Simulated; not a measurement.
# Si2Ti6Re, r2SCAN: a self-consistent calculation at fixed positions

Program: an electronic-structure code (development build), plane waves with its own PAW datasets. The cell is a known structure type with other elements put in, at an estimated volume. It was generated, and needn't be a real material.

## Input

Lengths are in Å, energies in eV and positions fractional. Keys for the starting density, mixing and convergence are left out.

```yaml
crystal:
  lattice:
    - [3.449055, 5.973938, 0.0]
    - [-3.449055, 5.973938, 0.0]
    - [0.0, 0.0, 3.38512]
  atoms:
    - { symbol: Si, position: [0.3333, 0.3334, 0.5] }
    - { symbol: Si, position: [0.6667, 0.6666, 0.5] }
    - { symbol: Ti, position: [0.5996, 0.4004, 0.0] }
    - { symbol: Ti, position: [0.4004, 0.0, 0.0] }
    - { symbol: Ti, position: [0.0, 0.5996, 0.0] }
    - { symbol: Ti, position: [0.2418, 0.7582, 0.5] }
    - { symbol: Ti, position: [0.7582, 0.0, 0.5] }
    - { symbol: Ti, position: [0.0, 0.2418, 0.5] }
    - { symbol: Re, position: [0.0, 0.0, 0.0] }
kpoints:
  mp_grid: { grid: [3, 3, 5], shift: [0.0, 0.0, 0.5] }
magnetization:
  spin_polarized: false
scf:
  occupations: { method: fermi_dirac, width: 0.0143 }
  lower_state_search: "off"
hamiltonian:
  pseudopotentials: { kind: paw }
  xc: r2scan
basis:
  ecutwfc: 500
```

## Result

- Free energy: -27188.2689 eV per cell, -3020.9188 eV per atom (its zero depends on the PAW datasets)
- Energy extrapolated to zero smearing: -27188.2664 eV per cell
- Valence electrons: 95
- k-points at the start of the run: 12
- Spin: not polarised

Electrons near each atom are the smooth valence density's integral over a sphere (radii in Å: Si 1.40, Ti 1.40, Re 1.40). The spheres may overlap, only waves up to 11 Å⁻¹ are summed, and the values aren't ionic charges.

| Atom | Electrons |
|---|---|
| Si 1 | 3.58 |
| Si 2 | 3.58 |
| Ti 3 | 10.92 |
| Ti 4 | 10.92 |
| Ti 5 | 10.92 |
| Ti 6 | 11.42 |
| Ti 7 | 11.42 |
| Ti 8 | 11.42 |
| Re 9 | 14.55 |

Long-wave Fourier components of the smooth valence density, as its integral over the cell times exp(-iG·r), in electrons:

| h k l | d, Å | Re | Im |
|---|---|---|---|
| 0 1 0 | 5.974 | 14.9 | 0.00 |
| 1 1 0 | 5.974 | 14.9 | 0.00 |
| 1 0 0 | 5.974 | 14.9 | 0.00 |
| 1 2 0 | 3.449 | -5.19 | -1.82 |
| 1 -1 0 | 3.449 | -5.19 | -1.82 |
| 2 1 0 | 3.449 | -5.19 | 1.82 |
| 0 0 1 | 3.385 | 6.25 | 0.00 |
| 0 2 0 | 2.987 | 11.7 | 0.00 |
| 2 2 0 | 2.987 | 11.7 | 0.00 |
| 2 0 0 | 2.987 | 11.7 | 0.00 |
| 0 1 1 | 2.945 | -3.17 | 0.00 |
| 0 1 -1 | 2.945 | -3.17 | 0.00 |
| 1 0 1 | 2.945 | -3.17 | 0.00 |
| 1 0 -1 | 2.945 | -3.17 | 0.00 |

This state isn't known to be the ground state.
